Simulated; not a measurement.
# Tl2HgPbGe4, PBE0: a self-consistent calculation at fixed positions

Program: an electronic-structure code (development build), plane waves with its own PAW datasets. The cell is a known structure type with other elements put in, then strained and with its atoms displaced. It was generated, and needn't be a real material.

## Input

Lengths are in Å, energies in eV and positions fractional. Keys for the starting density, mixing and convergence are left out.

```yaml
crystal:
  lattice:
    - [-3.802847, 3.809264, 3.242454]
    - [3.804502, -3.805197, 3.239623]
    - [3.80472, 3.807069, -3.237682]
  atoms:
    - { symbol: Tl, position: [0.526453, 0.050622, 0.530378] }
    - { symbol: Tl, position: [0.047073, 0.514687, 0.500076] }
    - { symbol: Hg, position: [0.49934, 0.510304, 0.023171] }
    - { symbol: Pb, position: [0.017812, 0.995351, 0.013276] }
    - { symbol: Ge, position: [0.433632, 0.438301, 0.359136] }
    - { symbol: Ge, position: [0.568452, 0.942423, 0.997624] }
    - { symbol: Ge, position: [0.059826, 0.080899, 0.630517] }
    - { symbol: Ge, position: [0.958761, 0.592688, 0.002731] }
kpoints:
  mp_grid: { grid: [2, 2, 2], shift: [0, 0, 0] }
magnetization:
  spin_polarized: false
scf:
  occupations: { method: methfessel_paxton, width: 0.0418 }
hamiltonian:
  pseudopotentials: { kind: paw }
  xc: pbe0
basis:
  ecutwfc: 420
```

## Result

The hybrid ran on the mesh above. Its free energy and density were then corrected to a 4×4×4 mesh, by adding the change that a PBE run showed between the two meshes.

- Free energy: -65787.3761 eV per cell, -8223.4220 eV per atom (its zero depends on the PAW datasets)
- Valence electrons: 116
- k-points at the start of the run: 8
- Spin: not polarised

Electrons near each atom are the smooth valence density's integral over a sphere (radii in Å: Tl 1.40, Hg 1.40, Pb 1.40, Ge 1.40). The spheres may overlap, only waves up to 11 Å⁻¹ are summed, and the values aren't ionic charges.

| Atom | Electrons |
|---|---|
| Tl 1 | 11.28 |
| Tl 2 | 11.27 |
| Hg 3 | 18.85 |
| Pb 4 | 12.43 |
| Ge 5 | 12.92 |
| Ge 6 | 12.68 |
| Ge 7 | 12.68 |
| Ge 8 | 12.83 |

Long-wave Fourier components of the smooth valence density, as its integral over the cell times exp(-iG·r), in electrons:

| h k l | d, Å | Re | Im |
|---|---|---|---|
| 0 0 1 | 5.384 | 15.7 | -1.98 |
| 1 -1 0 | 5.382 | 15.2 | 1.68 |
| 1 0 0 | 4.939 | -5.24 | -3.71 |
| 0 1 0 | 4.936 | -5.64 | -0.38 |
| 0 1 -1 | 4.933 | -5.44 | 1.30 |
| 1 0 -1 | 4.933 | -4.51 | -1.73 |
| 1 -1 1 | 3.808 | 10.5 | -7.31 |
| 1 -1 -1 | 3.805 | 12.0 | 2.74 |
| 1 1 -1 | 3.241 | -4.17 | 1.45 |
| 1 0 1 | 3.017 | -5.56 | 24.4 |
| 2 -1 0 | 3.015 | -4.81 | -23.7 |
| 0 1 1 | 3.015 | -2.38 | 32.5 |
| 0 1 -2 | 3.014 | -1.65 | 26.0 |
| 1 -2 1 | 3.013 | -9.02 | 25.7 |

This state isn't known to be the ground state.
